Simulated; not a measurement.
# Al4C3, PBE: a self-consistent calculation at fixed positions

Program: an electronic-structure code (development build), plane waves with its own PAW datasets. The cell is a slab in vacuum. It was generated, and needn't be a real material.

## Input

Lengths are in Å, energies in eV and positions fractional. Keys for the starting density, mixing and convergence are left out.

```yaml
crystal:
  lattice:
    - [8.231026, 0.0, 0.0]
    - [0.789817, -3.203253, 0.0]
    - [0.0, 0.0, 15.875584]
  atoms:
    - { symbol: Al, position: [0.353275, 0.612289, 0.120145] }
    - { symbol: Al, position: [0.60333, 0.999559, 0.06696] }
    - { symbol: C, position: [0.626023, 0.456416, 0.135102] }
    - { symbol: C, position: [0.339988, 0.10265, 0.055071] }
    - { symbol: Al, position: [0.826221, 0.326064, 0.148621] }
    - { symbol: Al, position: [0.12798, 0.142933, 0.038807] }
    - { symbol: C, position: [0.990176, 0.762843, 0.097956] }
kpoints:
  mp_grid: { grid: [3, 6, 1], shift: [0.5, 0.5, 0.0] }
magnetization:
  spin_polarized: false
scf:
  occupations: { method: fermi_dirac }
  lower_state_search: "off"
hamiltonian:
  pseudopotentials: { kind: paw }
  xc: pbe
basis:
  ecutwfc: 420
```

## Result

- Free energy: -2895.2402 eV per cell, -413.6057 eV per atom (its zero depends on the PAW datasets)
- Energy extrapolated to zero smearing: -2895.2211 eV per cell
- Valence electrons: 24
- k-points at the start of the run: 9
- Spin: not polarised

Electrons near each atom are the smooth valence density's integral over a sphere (radii in Å: Al 1.40, C 1.06). The spheres may overlap, only waves up to 11 Å⁻¹ are summed, and the values aren't ionic charges.

| Atom | Electrons |
|---|---|
| Al 1 | 2.61 |
| Al 2 | 2.57 |
| C 3 | 4.09 |
| C 4 | 4.04 |
| Al 5 | 2.89 |
| Al 6 | 2.67 |
| C 7 | 3.54 |

Long-wave Fourier components of the smooth valence density, as its integral over the cell times exp(-iG·r), in electrons:

| h k l | d, Å | Re | Im |
|---|---|---|---|
| 0 0 1 | 15.876 | 18.6 | -12.6 |
| 1 0 0 | 7.992 | -1.59 | -0.35 |
| 0 0 2 | 7.938 | 6.85 | -17.3 |
| 1 0 1 | 7.138 | 0.53 | -0.53 |
| 1 0 -1 | 7.138 | -2.73 | -2.48 |
| 1 0 2 | 5.632 | 1.04 | -2.54 |
| 1 0 -2 | 5.632 | -1.27 | -4.79 |
| 0 0 3 | 5.292 | -3.07 | -13.4 |
| 1 0 3 | 4.412 | -0.76 | -4.06 |
| 1 0 -3 | 4.412 | 1.65 | -4.90 |
| 2 0 0 | 3.996 | 1.06 | -0.13 |
| 0 0 4 | 3.969 | -6.66 | -6.04 |
| 2 0 1 | 3.875 | 0.00 | -0.35 |
| 2 0 -1 | 3.875 | 1.63 | 1.22 |

This state isn't known to be the ground state.
